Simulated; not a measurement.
# Rb2F6V2, PBE +U: a self-consistent calculation at fixed positions

Program: an electronic-structure code (development build), plane waves with its own PAW datasets. The cell matches entry 4344528 of the Crystallography Open Database, at 1.033 times its volume per atom.

## Input

Lengths are in Å, energies in eV and positions fractional. Keys for the starting density, mixing and convergence are left out.

```yaml
crystal:
  lattice:
    - [4.22772501, 0.0, 0.0]
    - [0.0, 8.45545002, 0.0]
    - [0.0, 0.0, 4.22772501]
  atoms:
    - { symbol: Rb, position: [0.0, 0.0, 0.0] }
    - { symbol: Rb, position: [0.0, 0.5, 0.0] }
    - { symbol: F, position: [0.5, 0.25, 0.0] }
    - { symbol: F, position: [0.5, 0.75, 0.0] }
    - { symbol: F, position: [0.0, 0.25, 0.5] }
    - { symbol: F, position: [0.0, 0.75, 0.5] }
    - { symbol: F, position: [0.5, 0.0, 0.5] }
    - { symbol: F, position: [0.5, 0.5, 0.5] }
    - { symbol: V, position: [0.5, 0.25, 0.5] }
    - { symbol: V, position: [0.5, 0.75, 0.5] }
kpoints:
  mp_grid: { grid: [4, 2, 4], shift: [0.0, 0.5, 0.0] }
magnetization:
  spin_polarized: true
scf:
  occupations: { method: cold, width: 0.0931 }
hamiltonian:
  pseudopotentials: { kind: paw }
  xc: pbe
  hubbard: { projectors: atomic, sites: [{ species: V, l: d, u_eff: 4.09 }] }
basis:
  ecutwfc: 420
```

## Result

- Free energy: -17215.7660 eV per cell, -1721.5766 eV per atom (its zero depends on the PAW datasets)
- Energy extrapolated to zero smearing: -17215.7660 eV per cell
- Valence electrons: 86
- k-points at the start of the run: 16 (the crystal's symmetry wasn't imposed)
- Spin: collinear
- Total spin moment of the cell: about 0.0 μB

Electrons near each atom are the smooth valence density's integral over a sphere (radii in Å: Rb 1.40, F 0.96, V 1.40). The spheres may overlap, only waves up to 11 Å⁻¹ are summed, and the values aren't ionic charges. The spin moments are the program's own, from other spheres that don't overlap.

| Atom | Electrons | Spin moment, μB |
|---|---|---|
| Rb 1 | 7.47 | 0.00 |
| Rb 2 | 7.47 | 0.00 |
| F 3 | 6.74 | -0.01 |
| F 4 | 6.74 | 0.01 |
| F 5 | 6.74 | -0.01 |
| F 6 | 6.74 | 0.01 |
| F 7 | 6.73 | 0.00 |
| F 8 | 6.73 | 0.00 |
| V 9 | 12.09 | -2.30 |
| V 10 | 12.09 | 2.30 |

Long-wave Fourier components of the smooth valence density, as its integral over the cell times exp(-iG·r), in electrons:

| h k l | d, Å | Re | Im |
|---|---|---|---|
| 0 0 1 | 4.228 | -20.9 | 0.00 |
| 0 2 0 | 4.228 | -20.9 | 0.00 |
| 1 0 0 | 4.228 | -20.9 | 0.00 |
| 0 2 1 | 2.990 | 13.9 | 0.00 |
| 0 2 -1 | 2.990 | 13.9 | 0.00 |
| 1 0 1 | 2.990 | 13.9 | 0.00 |
| 1 0 -1 | 2.990 | 13.9 | 0.00 |
| 1 2 0 | 2.990 | 13.9 | 0.00 |
| 1 -2 0 | 2.990 | 13.9 | 0.00 |
| 1 2 1 | 2.441 | 20.7 | 0.00 |
| 1 2 -1 | 2.441 | 20.7 | 0.00 |
| 1 -2 1 | 2.441 | 20.7 | 0.00 |
| 1 -2 -1 | 2.441 | 20.7 | 0.00 |
| 0 0 2 | 2.114 | 42.2 | 0.00 |

This state isn't known to be the ground state.
